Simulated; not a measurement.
# SeGa, PBE: a self-consistent calculation at fixed positions

Program: an electronic-structure code (development build), plane waves with its own PAW datasets. The system is an isolated atom, molecule or cluster in a periodic box.

## Input

Lengths are in Å, energies in eV and positions fractional. Keys for the starting density, mixing and convergence are left out.

```yaml
crystal:
  lattice:
    - [9.720949, 0.0, 0.0]
    - [0.0, 10.599595, 0.0]
    - [0.0, 0.0, 7.740651]
  atoms:
    - { symbol: Se, position: [0.376841, 0.292248, 0.836951] }
    - { symbol: Ga, position: [0.523143, 0.507742, 0.694512] }
kpoints:
  mp_grid: { grid: [1, 1, 1], shift: [0.0, 0.0, 0.0] }
magnetization:
  spin_polarized: false
scf:
  occupations: { method: fermi_dirac }
  lower_state_search: "off"
hamiltonian:
  pseudopotentials: { kind: paw }
  xc: pbe
basis:
  ecutwfc: 420
```

## Result

- Free energy: -9249.6509 eV per cell, -4624.8254 eV per atom (its zero depends on the PAW datasets)
- Energy extrapolated to zero smearing: -9249.5286 eV per cell
- Valence electrons: 29
- k-points at the start of the run: 1
- Spin: not polarised

Electrons near each atom are the smooth valence density's integral over a sphere (radii in Å: Se 1.40, Ga 1.40). The spheres may overlap, only waves up to 11 Å⁻¹ are summed, and the values aren't ionic charges.

| Atom | Electrons |
|---|---|
| Se 1 | 14.63 |
| Ga 2 | 11.44 |

Long-wave Fourier components of the smooth valence density, as its integral over the cell times exp(-iG·r), in electrons:

| h k l | d, Å | Re | Im |
|---|---|---|---|
| 0 1 0 | 10.600 | -16.3 | -14.5 |
| 1 0 0 | 9.721 | -23.1 | -9.09 |
| 0 0 1 | 7.741 | 3.80 | 24.1 |
| 1 1 0 | 7.164 | 4.21 | 10.8 |
| 1 -1 0 | 7.164 | 24.6 | -8.70 |
| 0 1 1 | 6.251 | 13.4 | -21.6 |
| 0 1 -1 | 6.251 | -9.57 | 6.55 |
| 1 0 1 | 6.055 | 5.57 | -25.3 |
| 1 0 -1 | 6.055 | -8.58 | 13.7 |
| 0 2 0 | 5.300 | -1.03 | 6.02 |
| 1 1 1 | 5.258 | -15.6 | 11.6 |
| 1 1 -1 | 5.258 | 1.25 | 2.72 |
| 1 -1 1 | 5.258 | 9.49 | 17.4 |
| 1 -1 -1 | 5.258 | -4.60 | -24.0 |

This state isn't known to be the ground state.
